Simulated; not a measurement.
# Os4Hf4Se2Tl2, revPBE: a self-consistent calculation at fixed positions

Program: an electronic-structure code (development build), plane waves with its own PAW datasets. The cell is a stack of two films. It was generated, and needn't be a real material.

## Input

Lengths are in Å, energies in eV and positions fractional. Keys for the starting density, mixing and convergence are left out.

```yaml
crystal:
  lattice:
    - [4.051338, -0.010827, -0.026511]
    - [0.009052, -3.414783, 0.008838]
    - [-0.110873, -0.044209, 16.985523]
  atoms:
    - { symbol: Os, position: [0.847791, 0.479102, 0.073141] }
    - { symbol: Os, position: [0.345915, 0.497871, 0.218366] }
    - { symbol: Os, position: [0.848545, 0.549, 0.356139] }
    - { symbol: Os, position: [0.326704, 0.487113, 0.498188] }
    - { symbol: Hf, position: [0.328551, 0.964692, 0.07738] }
    - { symbol: Hf, position: [0.83183, 0.022653, 0.213856] }
    - { symbol: Hf, position: [0.340634, 0.023586, 0.354387] }
    - { symbol: Hf, position: [0.809926, 0.019499, 0.491132] }
    - { symbol: Se, position: [0.021016, 0.117211, 0.630163] }
    - { symbol: Se, position: [0.038984, 0.114816, 0.828169] }
    - { symbol: Tl, position: [0.544579, 0.607278, 0.735439] }
    - { symbol: Tl, position: [0.531353, 0.613663, 0.921836] }
kpoints:
  mp_grid: { grid: [5, 5, 1], shift: [0.5, 0.0, 0.0] }
magnetization:
  spin_polarized: false
scf:
  occupations: { method: cold, width: 0.0348 }
  lower_state_search: "off"
hamiltonian:
  pseudopotentials: { kind: paw }
  xc: revpbe
basis:
  ecutwfc: 420
```

## Result

- Free energy: -142353.0383 eV per cell, -11862.7532 eV per atom (its zero depends on the PAW datasets)
- Energy extrapolated to zero smearing: -142353.0379 eV per cell
- Valence electrons: 226
- k-points at the start of the run: 13
- Spin: not polarised

Electrons near each atom are the smooth valence density's integral over a sphere (radii in Å: Os 1.40, Hf 1.40, Se 1.40, Tl 1.40). The spheres may overlap, only waves up to 11 Å⁻¹ are summed, and the values aren't ionic charges.

| Atom | Electrons |
|---|---|
| Os 1 | 15.01 |
| Os 2 | 15.10 |
| Os 3 | 15.10 |
| Os 4 | 14.96 |
| Hf 5 | 24.29 |
| Hf 6 | 24.40 |
| Hf 7 | 24.42 |
| Hf 8 | 24.43 |
| Se 9 | 14.99 |
| Se 10 | 14.91 |
| Tl 11 | 11.28 |
| Tl 12 | 11.28 |

Long-wave Fourier components of the smooth valence density, as its integral over the cell times exp(-iG·r), in electrons:

| h k l | d, Å | Re | Im |
|---|---|---|---|
| 0 0 1 | 16.984 | -14.3 | -49.4 |
| 0 0 2 | 8.492 | 2.05 | -2.18 |
| 0 0 3 | 5.661 | -18.8 | -17.9 |
| 0 0 4 | 4.246 | 1.04 | -15.0 |
| 1 0 0 | 4.051 | 6.09 | 0.16 |
| 1 0 -1 | 3.952 | -9.84 | -17.1 |
| 1 0 1 | 3.929 | -11.4 | 0.53 |
| 1 0 -2 | 3.675 | -7.37 | 9.73 |
| 1 0 2 | 3.638 | -2.65 | -10.4 |
| 0 1 0 | 3.415 | 39.3 | -8.48 |
| 0 0 5 | 3.397 | -14.5 | -17.3 |
| 0 1 1 | 3.351 | -6.87 | -4.31 |
| 0 1 -1 | 3.344 | -14.9 | 25.1 |
| 1 0 -3 | 3.315 | -0.64 | -30.3 |

This state isn't known to be the ground state.
